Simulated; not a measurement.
# O6Al4, r2SCAN: a self-consistent calculation at fixed positions

Program: an electronic-structure code (development build), plane waves with its own PAW datasets. The cell is a slab in vacuum. It was generated, and needn't be a real material.

## Input

Lengths are in Å, energies in eV and positions fractional. Keys for the starting density, mixing and convergence are left out.

```yaml
crystal:
  lattice:
    - [5.759562, 0.0, 0.0]
    - [1.491677, -5.793317, 0.0]
    - [0.0, 0.0, 11.775047]
  atoms:
    - { symbol: O, position: [0.899293, 0.257994, 0.174945] }
    - { symbol: O, position: [0.147991, 0.603154, 0.116153] }
    - { symbol: O, position: [0.743136, 0.973275, 0.017357] }
    - { symbol: O, position: [0.279383, 0.004605, 0.024951] }
    - { symbol: O, position: [0.593469, 0.609155, 0.098312] }
    - { symbol: O, position: [0.455679, 0.253517, 0.186072] }
    - { symbol: Al, position: [0.233663, 0.1402, 0.168339] }
    - { symbol: Al, position: [0.790804, 0.748414, 0.125114] }
    - { symbol: Al, position: [0.312559, 0.623743, 0.216185] }
    - { symbol: Al, position: [0.683222, 0.291884, 0.061784] }
kpoints:
  mp_grid: { grid: [3, 3, 1], shift: [0.5, 0.0, 0.0] }
magnetization:
  spin_polarized: false
scf:
  occupations: { method: fermi_dirac, width: 0.0488 }
  lower_state_search: "off"
hamiltonian:
  pseudopotentials: { kind: paw }
  xc: r2scan
basis:
  ecutwfc: 500
```

## Result

- Free energy: -5570.8246 eV per cell, -557.0825 eV per atom (its zero depends on the PAW datasets)
- Energy extrapolated to zero smearing: -5570.7864 eV per cell
- Valence electrons: 48
- k-points at the start of the run: 5
- Spin: not polarised

Electrons near each atom are the smooth valence density's integral over a sphere (radii in Å: O 0.95, Al 1.40). The spheres may overlap, only waves up to 11 Å⁻¹ are summed, and the values aren't ionic charges.

| Atom | Electrons |
|---|---|
| O 1 | 5.72 |
| O 2 | 5.80 |
| O 3 | 5.63 |
| O 4 | 5.40 |
| O 5 | 5.88 |
| O 6 | 5.83 |
| Al 7 | 3.73 |
| Al 8 | 3.48 |
| Al 9 | 3.40 |
| Al 10 | 2.92 |

Long-wave Fourier components of the smooth valence density, as its integral over the cell times exp(-iG·r), in electrons:

| h k l | d, Å | Re | Im |
|---|---|---|---|
| 0 0 1 | 11.775 | 32.3 | -27.3 |
| 0 0 2 | 5.888 | 4.85 | -28.1 |
| 0 1 0 | 5.793 | 1.59 | -3.58 |
| 1 0 0 | 5.578 | -4.09 | 0.20 |
| 0 1 1 | 5.198 | -1.52 | 5.89 |
| 0 1 -1 | 5.198 | 9.49 | -3.82 |
| 1 0 1 | 5.041 | -3.74 | 3.12 |
| 1 0 -1 | 5.041 | -1.84 | -0.78 |
| 1 1 0 | 4.637 | 1.35 | 1.04 |
| 1 1 1 | 4.315 | 0.92 | -2.32 |
| 1 1 -1 | 4.315 | -1.23 | 2.21 |
| 0 1 2 | 4.129 | 6.95 | 14.1 |
| 0 1 -2 | 4.129 | 10.6 | 2.60 |
| 1 0 2 | 4.049 | -1.20 | 3.39 |

This state isn't known to be the ground state.
